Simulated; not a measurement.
# Mg2Na4Sn2, PBE: a self-consistent calculation at fixed positions

Program: an electronic-structure code (development build), plane waves with its own PAW datasets. The cell is a crystal's, with a point defect. It was generated, and needn't be a real material.

## Input

Lengths are in Å, energies in eV and positions fractional. Keys for the starting density, mixing and convergence are left out.

```yaml
crystal:
  lattice:
    - [5.223925, -0.048399, -0.141941]
    - [-2.653877, 4.358876, 0.178611]
    - [-0.283821, 0.248531, 10.494934]
  atoms:
    - { symbol: Mg, position: [0.34775, 0.725496, 0.579072] }
    - { symbol: Na, position: [0.669346, 0.350118, 0.076594] }
    - { symbol: Na, position: [0.314347, 0.679022, 0.920827] }
    - { symbol: Na, position: [0.681998, 0.325281, 0.419142] }
    - { symbol: Na, position: [0.017534, 0.017568, 0.228262] }
    - { symbol: Mg, position: [0.023809, 0.016491, 0.754799] }
    - { symbol: Sn, position: [0.349863, 0.68568, 0.260668] }
    - { symbol: Sn, position: [0.682885, 0.307646, 0.733624] }
kpoints:
  mp_grid: { grid: [4, 4, 2], shift: [0.5, 0.5, 0.0] }
magnetization:
  spin_polarized: false
scf:
  occupations: { method: fermi_dirac, width: 0.0181 }
  lower_state_search: "off"
hamiltonian:
  pseudopotentials: { kind: paw }
  xc: pbe
basis:
  ecutwfc: 420
```

## Result

- Free energy: -21842.2014 eV per cell, -2730.2752 eV per atom (its zero depends on the PAW datasets)
- Energy extrapolated to zero smearing: -21842.1990 eV per cell
- Valence electrons: 84
- k-points at the start of the run: 16
- Spin: not polarised

Electrons near each atom are the smooth valence density's integral over a sphere (radii in Å: Mg 1.40, Na 1.40, Sn 1.40). The spheres may overlap, only waves up to 11 Å⁻¹ are summed, and the values aren't ionic charges.

| Atom | Electrons |
|---|---|
| Mg 1 | 8.72 |
| Na 2 | 8.24 |
| Na 3 | 8.25 |
| Na 4 | 8.27 |
| Na 5 | 8.37 |
| Mg 6 | 8.80 |
| Sn 7 | 12.21 |
| Sn 8 | 12.25 |

Long-wave Fourier components of the smooth valence density, as its integral over the cell times exp(-iG·r), in electrons:

| h k l | d, Å | Re | Im |
|---|---|---|---|
| 0 0 1 | 10.474 | -1.52 | 1.37 |
| 0 0 2 | 5.237 | -21.3 | -2.73 |
| 1 -1 0 | 4.503 | -16.2 | -0.22 |
| 1 0 0 | 4.436 | -9.52 | -1.09 |
| 0 1 0 | 4.330 | -4.63 | 0.20 |
| 1 -1 -1 | 4.248 | -0.93 | 2.05 |
| 1 0 -1 | 4.116 | 7.68 | -2.97 |
| 0 1 1 | 4.071 | 5.25 | 2.24 |
| 1 0 1 | 4.054 | -1.46 | 1.04 |
| 1 -1 1 | 4.034 | 9.32 | -3.45 |
| 0 1 -1 | 3.936 | -6.46 | -2.92 |
| 1 -1 -2 | 3.541 | -9.65 | -0.56 |
| 0 0 3 | 3.491 | 1.56 | -0.29 |
| 1 0 -2 | 3.421 | -14.8 | 0.74 |

This state isn't known to be the ground state.
